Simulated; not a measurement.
# BaSnAg2S4, HSE06: a self-consistent calculation at fixed positions

Program: an electronic-structure code (development build), plane waves with its own PAW datasets. The cell is strained, with displaced atoms. It was generated, and needn't be a real material.

## Input

Lengths are in Å, energies in eV and positions fractional. Keys for the starting density, mixing and convergence are left out.

```yaml
crystal:
  lattice:
    - [-3.295657, 3.860493, 3.708471]
    - [3.260338, -3.670754, 3.447043]
    - [3.43252, 3.790924, -3.483769]
  atoms:
    - { symbol: Ba, position: [0.011835, 0.02215, 0.975382] }
    - { symbol: Sn, position: [0.554951, 0.984974, 0.49782] }
    - { symbol: Ag, position: [0.200472, 0.473331, 0.712861] }
    - { symbol: Ag, position: [0.770033, 0.522213, 0.319217] }
    - { symbol: S, position: [0.548138, 0.364317, 0.506977] }
    - { symbol: S, position: [0.855283, 0.002199, 0.45187] }
    - { symbol: S, position: [0.47073, 0.94991, 0.878734] }
    - { symbol: S, position: [0.091912, 0.589064, 0.140987] }
kpoints:
  mp_grid: { grid: [2, 3, 2], shift: [0, 0, 0] }
magnetization:
  spin_polarized: false
scf:
  occupations: { method: cold, width: 0.068 }
hamiltonian:
  pseudopotentials: { kind: paw }
  xc: hse06
basis:
  ecutwfc: 420
```

## Result

The hybrid ran on the mesh above. Its free energy and density were then corrected to a 4×4×4 mesh, by adding the change that a PBE run showed between the two meshes.

- Free energy: -30783.6217 eV per cell, -3847.9527 eV per atom (its zero depends on the PAW datasets)
- Valence electrons: 86
- k-points at the start of the run: 8
- Spin: not polarised

Electrons near each atom are the smooth valence density's integral over a sphere (radii in Å: Ba 1.40, Sn 1.40, Ag 1.40, S 1.32). The spheres may overlap, only waves up to 11 Å⁻¹ are summed, and the values aren't ionic charges.

| Atom | Electrons |
|---|---|
| Ba 1 | 7.38 |
| Sn 2 | 12.82 |
| Ag 3 | 18.08 |
| Ag 4 | 18.25 |
| S 5 | 5.60 |
| S 6 | 5.96 |
| S 7 | 5.34 |
| S 8 | 5.33 |

Long-wave Fourier components of the smooth valence density, as the integral over the cell of the density times exp(-iG·r), in electrons:

| h k l | d, Å | Re | Im |
|---|---|---|---|
| 1 0 0 | 5.371 | 0.92 | 5.64 |
| 0 0 1 | 5.125 | -18.0 | 0.41 |
| 0 1 -1 | 5.079 | -0.66 | -0.55 |
| 1 -1 0 | 4.944 | -10.2 | 5.01 |
| 1 0 -1 | 4.913 | -13.7 | -11.3 |
| 0 1 0 | 4.855 | -12.7 | 0.04 |
| 1 -1 1 | 3.820 | -21.1 | -1.55 |
| 1 1 -1 | 3.573 | 28.3 | -0.36 |
| 1 -1 -1 | 3.345 | 29.9 | 1.50 |
| 1 0 1 | 3.100 | 33.8 | -11.3 |
| 2 -1 0 | 3.033 | 32.7 | 5.46 |
| 0 1 -2 | 2.998 | 33.3 | -4.86 |
| 1 1 0 | 2.971 | -13.1 | 5.10 |
| 2 0 -1 | 2.960 | -2.66 | 0.28 |

This state isn't known to be the ground state.
